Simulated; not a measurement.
# ScSe, PBE: a self-consistent calculation at fixed positions

Program: an electronic-structure code (development build), plane waves with its own PAW datasets. The cell is a known structure type with other elements put in, then strained and with its atoms displaced. It was generated, and needn't be a real material.

## Input

Lengths are in Å, energies in eV and positions fractional. Keys for the starting density, mixing and convergence are left out.

```yaml
crystal:
  lattice:
    - [0.086287, 2.646782, 2.703603]
    - [2.713695, 0.151041, 2.638849]
    - [2.744331, 2.612664, 0.120405]
  atoms:
    - { symbol: Sc, position: [0.481909, 0.505215, 0.508121] }
    - { symbol: Se, position: [0.939785, 0.131754, 0.021524] }
kpoints:
  mp_grid: { grid: [6, 6, 6], shift: [0.0, 0.5, 0.5] }
magnetization:
  spin_polarized: false
scf:
  occupations: { method: gaussian, width: 0.1252 }
  lower_state_search: "off"
hamiltonian:
  pseudopotentials: { kind: paw }
  xc: pbe
basis:
  ecutwfc: 420
```

## Result

- Free energy: -7607.0271 eV per cell, -3803.5136 eV per atom (its zero depends on the PAW datasets)
- Energy extrapolated to zero smearing: -7607.0221 eV per cell
- Valence electrons: 27
- k-points at the start of the run: 108
- Spin: not polarised

Electrons near each atom are the smooth valence density's integral over a sphere (radii in Å: Sc 1.40, Se 1.40). The spheres may overlap, only waves up to 11 Å⁻¹ are summed, and the values aren't ionic charges.

| Atom | Electrons |
|---|---|
| Sc 1 | 10.01 |
| Se 2 | 15.51 |

Long-wave Fourier components of the smooth valence density, as the integral over the cell of the density times exp(-iG·r), in electrons:

| h k l | d, Å | Re | Im |
|---|---|---|---|
| 1 1 1 | 3.159 | 2.74 | -6.50 |
| 1 0 0 | 3.026 | 3.84 | 3.35 |
| 0 0 1 | 2.968 | 4.47 | -1.15 |
| 0 1 0 | 2.920 | 1.00 | -7.76 |
| 0 1 1 | 2.683 | 11.5 | -8.75 |
| 1 1 0 | 2.606 | 14.5 | -3.82 |
| 1 0 1 | 2.547 | 14.9 | 2.68 |
| 2 1 1 | 1.890 | 10.9 | -0.98 |
| 1 1 2 | 1.889 | 9.25 | -4.93 |
| 1 2 1 | 1.887 | 4.91 | -7.28 |
| 1 0 -1 | 1.852 | 9.81 | 4.12 |
| 1 -1 0 | 1.809 | 5.96 | 7.07 |
| 0 1 -1 | 1.760 | 8.58 | -4.29 |
| 1 2 2 | 1.646 | -2.86 | -6.05 |

This state isn't known to be the ground state.
